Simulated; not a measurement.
# LiSi3Rb, r2SCAN: a self-consistent calculation at fixed positions

Program: an electronic-structure code (development build), plane waves with its own PAW datasets. The cell is a known structure type with other elements put in, at an estimated volume. It was generated, and needn't be a real material.

## Input

Lengths are in Å, energies in eV and positions fractional. Keys for the starting density, mixing and convergence are left out.

```yaml
crystal:
  lattice:
    - [0.0, 4.666432, 0.0]
    - [4.666432, 0.0, 0.0]
    - [2.333216, 2.333216, -5.932145]
  atoms:
    - { symbol: Li, position: [0.626, 0.626, 0.748] }
    - { symbol: Si, position: [0.752, 0.252, 0.496] }
    - { symbol: Si, position: [0.252, 0.752, 0.496] }
    - { symbol: Rb, position: [0.0, 0.0, 0.0] }
    - { symbol: Si, position: [0.391, 0.391, 0.218] }
kpoints:
  mp_grid: { grid: [4, 4, 3], shift: [0.0, 0.0, 0.5] }
magnetization:
  spin_polarized: false
scf:
  occupations: { method: fermi_dirac }
  lower_state_search: "off"
hamiltonian:
  pseudopotentials: { kind: paw }
  xc: r2scan
basis:
  ecutwfc: 500
```

## Result

- Free energy: -5398.8080 eV per cell, -1079.7616 eV per atom (its zero depends on the PAW datasets)
- Energy extrapolated to zero smearing: -5398.7894 eV per cell
- Valence electrons: 24
- k-points at the start of the run: 17
- Spin: not polarised

Electrons near each atom are the smooth valence density's integral over a sphere (radii in Å: Li 1.40, Si 1.40, Rb 1.40). The spheres may overlap, only waves up to 11 Å⁻¹ are summed, and the values aren't ionic charges.

| Atom | Electrons |
|---|---|
| Li 1 | 2.65 |
| Si 2 | 2.82 |
| Si 3 | 2.82 |
| Rb 4 | 7.48 |
| Si 5 | 2.91 |

Long-wave Fourier components of the smooth valence density, as its integral over the cell times exp(-iG·r), in electrons:

| h k l | d, Å | Re | Im |
|---|---|---|---|
| 0 0 1 | 5.932 | 1.85 | -0.47 |
| 0 1 0 | 4.343 | 2.67 | 0.24 |
| 0 1 1 | 4.343 | 2.67 | -0.24 |
| 1 0 0 | 4.343 | 2.67 | 0.24 |
| 1 0 1 | 4.343 | 2.67 | -0.24 |
| 1 1 1 | 3.300 | 5.27 | 0.00 |
| 1 -1 0 | 3.300 | 5.27 | 0.00 |
| 0 1 2 | 3.017 | 5.96 | -0.34 |
| 0 1 -1 | 3.017 | 5.96 | 0.34 |
| 1 0 2 | 3.017 | 5.96 | -0.34 |
| 1 0 -1 | 3.017 | 5.96 | 0.34 |
| 0 0 2 | 2.966 | 3.17 | -0.52 |
| 1 1 0 | 2.884 | 5.89 | -0.95 |
| 1 1 2 | 2.884 | 5.89 | 0.95 |

This state isn't known to be the ground state.
